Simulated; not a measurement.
# Pd6Pb2SeMg, PBE0: a self-consistent calculation at fixed positions

Program: an electronic-structure code (development build), plane waves with its own PAW datasets. The cell is a known structure type with other elements put in, at an estimated volume. It was generated, and needn't be a real material.

## Input

Lengths are in Å, energies in eV and positions fractional. Keys for the starting density, mixing and convergence are left out.

```yaml
crystal:
  lattice:
    - [0.0, 4.339241, 4.339241]
    - [4.339241, 0.0, 4.339241]
    - [4.339241, 4.339241, 0.0]
  atoms:
    - { symbol: Pd, position: [0.7393, 0.2607, 0.2607] }
    - { symbol: Pd, position: [0.2607, 0.7393, 0.2607] }
    - { symbol: Pd, position: [0.2607, 0.7393, 0.7393] }
    - { symbol: Pd, position: [0.7393, 0.2607, 0.7393] }
    - { symbol: Pd, position: [0.2607, 0.2607, 0.7393] }
    - { symbol: Pd, position: [0.7393, 0.7393, 0.2607] }
    - { symbol: Pb, position: [0.25, 0.25, 0.25] }
    - { symbol: Pb, position: [0.75, 0.75, 0.75] }
    - { symbol: Se, position: [0.5, 0.5, 0.5] }
    - { symbol: Mg, position: [0.0, 0.0, 0.0] }
kpoints:
  mp_grid: { grid: [2, 2, 2], shift: [0, 0, 0] }
magnetization:
  spin_polarized: false
scf:
  occupations: { method: gaussian, width: 0.1017 }
hamiltonian:
  pseudopotentials: { kind: paw }
  xc: pbe0
basis:
  ecutwfc: 420
```

## Result

The hybrid ran on the mesh above. Its free energy and density were then corrected to a 4×4×4 mesh, by adding the change that a PBE run showed between the two meshes.

- Free energy: -73052.0575 eV per cell, -7305.2058 eV per atom (its zero depends on the PAW datasets)
- Valence electrons: 162
- k-points at the start of the run: 3
- Spin: not polarised

Electrons near each atom are the smooth valence density's integral over a sphere (radii in Å: Pd 1.40, Pb 1.40, Se 1.40, Mg 1.40). The spheres may overlap, only waves up to 11 Å⁻¹ are summed, and the values aren't ionic charges.

| Atom | Electrons |
|---|---|
| Pd 1 | 17.82 |
| Pd 2 | 17.82 |
| Pd 3 | 17.82 |
| Pd 4 | 17.82 |
| Pd 5 | 17.82 |
| Pd 6 | 17.82 |
| Pb 7 | 12.01 |
| Pb 8 | 12.01 |
| Se 9 | 18.10 |
| Mg 10 | 10.50 |

Long-wave Fourier components of the smooth valence density, as its integral over the cell times exp(-iG·r), in electrons:

| h k l | d, Å | Re | Im |
|---|---|---|---|
| 0 0 1 | 5.011 | -11.2 | 0.00 |
| 0 1 0 | 5.011 | -11.2 | 0.00 |
| 1 0 0 | 5.011 | -11.2 | 0.00 |
| 1 1 1 | 5.011 | -11.2 | 0.00 |
| 0 1 1 | 4.339 | 30.3 | 0.00 |
| 1 0 1 | 4.339 | 30.3 | 0.00 |
| 1 1 0 | 4.339 | 30.3 | 0.00 |
| 0 1 -1 | 3.068 | 10.0 | 0.00 |
| 1 0 -1 | 3.068 | 10.0 | 0.00 |
| 1 1 2 | 3.068 | 10.0 | 0.00 |
| 1 2 1 | 3.068 | 10.0 | 0.00 |
| 1 -1 0 | 3.068 | 10.0 | 0.00 |
| 2 1 1 | 3.068 | 10.0 | 0.00 |
| 0 1 2 | 2.617 | -1.82 | 0.00 |

This state isn't known to be the ground state.
